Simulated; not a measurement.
# MnO6MoBa2K4Li2Sb2F12, a composed functional +U: a self-consistent calculation at fixed positions

Program: an electronic-structure code (development build), plane waves with its own PAW datasets. The cell is a stack of two films. It was generated, and needn't be a real material.

## Input

Lengths are in Å, energies in eV and positions fractional. Keys for the starting density, mixing and convergence are left out.

```yaml
crystal:
  lattice:
    - [5.742754, -0.008047, 0.000149]
    - [2.864408, 4.978945, 0.001357]
    - [0.000376, 0.00373, 14.490438]
  atoms:
    - { symbol: Mn, position: [0.467226, 0.224826, 0.041479] }
    - { symbol: O, position: [0.291747, 0.575579, 0.129115] }
    - { symbol: O, position: [0.816095, 0.034501, 0.129602] }
    - { symbol: O, position: [0.981756, 0.198501, 0.286832] }
    - { symbol: O, position: [0.445629, 0.726491, 0.281282] }
    - { symbol: O, position: [0.979892, 0.72581, 0.283009] }
    - { symbol: O, position: [0.297322, 0.046664, 0.125745] }
    - { symbol: Mo, position: [0.141341, 0.884507, 0.203679] }
    - { symbol: Ba, position: [0.799111, 0.553424, 0.124193] }
    - { symbol: Ba, position: [0.469534, 0.214689, 0.292606] }
    - { symbol: K, position: [0.945662, 0.517923, 0.63127] }
    - { symbol: K, position: [0.283667, 0.8616, 0.95215] }
    - { symbol: K, position: [0.256836, 0.865551, 0.472982] }
    - { symbol: K, position: [0.616394, 0.178873, 0.797816] }
    - { symbol: Li, position: [0.938194, 0.519026, 0.392277] }
    - { symbol: Li, position: [0.278945, 0.868088, 0.718069] }
    - { symbol: Sb, position: [0.620558, 0.181693, 0.555755] }
    - { symbol: Sb, position: [0.95264, 0.526785, 0.872913] }
    - { symbol: F, position: [0.911201, 0.044782, 0.630432] }
    - { symbol: F, position: [0.263724, 0.371207, 0.945763] }
    - { symbol: F, position: [0.752735, 0.352736, 0.484372] }
    - { symbol: F, position: [0.092975, 0.679096, 0.796265] }
    - { symbol: F, position: [0.298273, 0.343966, 0.49168] }
    - { symbol: F, position: [0.658785, 0.667262, 0.803009] }
    - { symbol: F, position: [0.471787, 0.02088, 0.637084] }
    - { symbol: F, position: [0.797113, 0.359643, 0.94849] }
    - { symbol: F, position: [0.443372, 0.506546, 0.629447] }
    - { symbol: F, position: [0.773729, 0.839538, 0.947915] }
    - { symbol: F, position: [0.76933, 0.877097, 0.483749] }
    - { symbol: F, position: [0.103921, 0.193118, 0.800649] }
kpoints:
  mp_grid: { grid: [4, 4, 2], shift: [0.0, 0.0, 0.0] }
magnetization:
  spin_polarized: false
scf:
  occupations: { method: fermi_dirac }
  lower_state_search: "off"
hamiltonian:
  pseudopotentials: { kind: paw }
  xc:
    exchange: { pbe: { weight: 1.0, kappa: 0.973, mu: 0.1721 } }
    correlation: pbesol
  hubbard:
    projectors: all-electron-ortho-atomic
    sites:
      - { species: Mn, l: d, u_eff: 3.5 }
      - { species: Mo, l: d, u_eff: 1.05 }
basis:
  ecutwfc: 420
```

## Result

- Free energy: -53157.3282 eV per cell, -1771.9109 eV per atom (its zero depends on the PAW datasets)
- Energy extrapolated to zero smearing: -53157.2451 eV per cell
- Valence electrons: 241
- k-points at the start of the run: 20
- Spin: not polarised

Electrons near each atom are the smooth valence density's integral over a sphere (radii in Å: Mn 1.40, O 0.95, Mo 1.40, Ba 1.40, K 1.40, Li 1.40, Sb 1.40, F 0.96). The spheres may overlap, only waves up to 11 Å⁻¹ are summed, and the values aren't ionic charges.

| Atom | Electrons |
|---|---|
| Mn 1 | 14.96 |
| O 2 | 5.71 |
| O 3 | 5.67 |
| O 4 | 5.63 |
| O 5 | 5.67 |
| O 6 | 5.66 |
| O 7 | 5.69 |
| Mo 8 | 13.69 |
| Ba 9 | 7.38 |
| Ba 10 | 7.36 |
| K 11 | 7.86 |
| K 12 | 7.88 |
| K 13 | 7.84 |
| K 14 | 7.86 |
| Li 15 | 2.76 |
| Li 16 | 2.92 |
| Sb 17 | 15.06 |
| Sb 18 | 14.96 |
| F 19 | 6.85 |
| F 20 | 6.94 |
| F 21 | 6.83 |
| F 22 | 6.84 |
| F 23 | 6.83 |
| F 24 | 6.87 |
| F 25 | 6.79 |
| F 26 | 6.78 |
| F 27 | 6.79 |
| F 28 | 6.79 |
| F 29 | 6.82 |
| F 30 | 6.79 |

Eigenvalues of the Hubbard occupation matrices (for one spin):

- Mn 1 3d: 0.09 0.14 0.75 0.96 0.97
- Mo 8 4d: 0.40 0.41 0.41 0.42 0.42

Long-wave Fourier components of the smooth valence density, as its integral over the cell times exp(-iG·r), in electrons:

| h k l | d, Å | Re | Im |
|---|---|---|---|
| 0 0 1 | 14.490 | 12.4 | 9.20 |
| 0 0 2 | 7.245 | 10.6 | -10.5 |
| 0 1 0 | 4.983 | 3.52 | -13.2 |
| 1 0 0 | 4.982 | 0.30 | 2.06 |
| 1 1 0 | 4.970 | -3.87 | 20.1 |
| 0 0 3 | 4.830 | -23.2 | 27.7 |
| 0 1 1 | 4.713 | -1.54 | -9.80 |
| 1 0 -1 | 4.711 | 23.9 | -11.9 |
| 0 1 -1 | 4.711 | -16.7 | 20.1 |
| 1 0 1 | 4.711 | -8.54 | -9.28 |
| 1 1 1 | 4.701 | -17.1 | -23.5 |
| 1 1 -1 | 4.700 | -13.2 | 12.7 |
| 0 1 2 | 4.107 | -13.0 | -45.3 |
| 1 0 -2 | 4.105 | -19.3 | -9.95 |

This state isn't known to be the ground state.
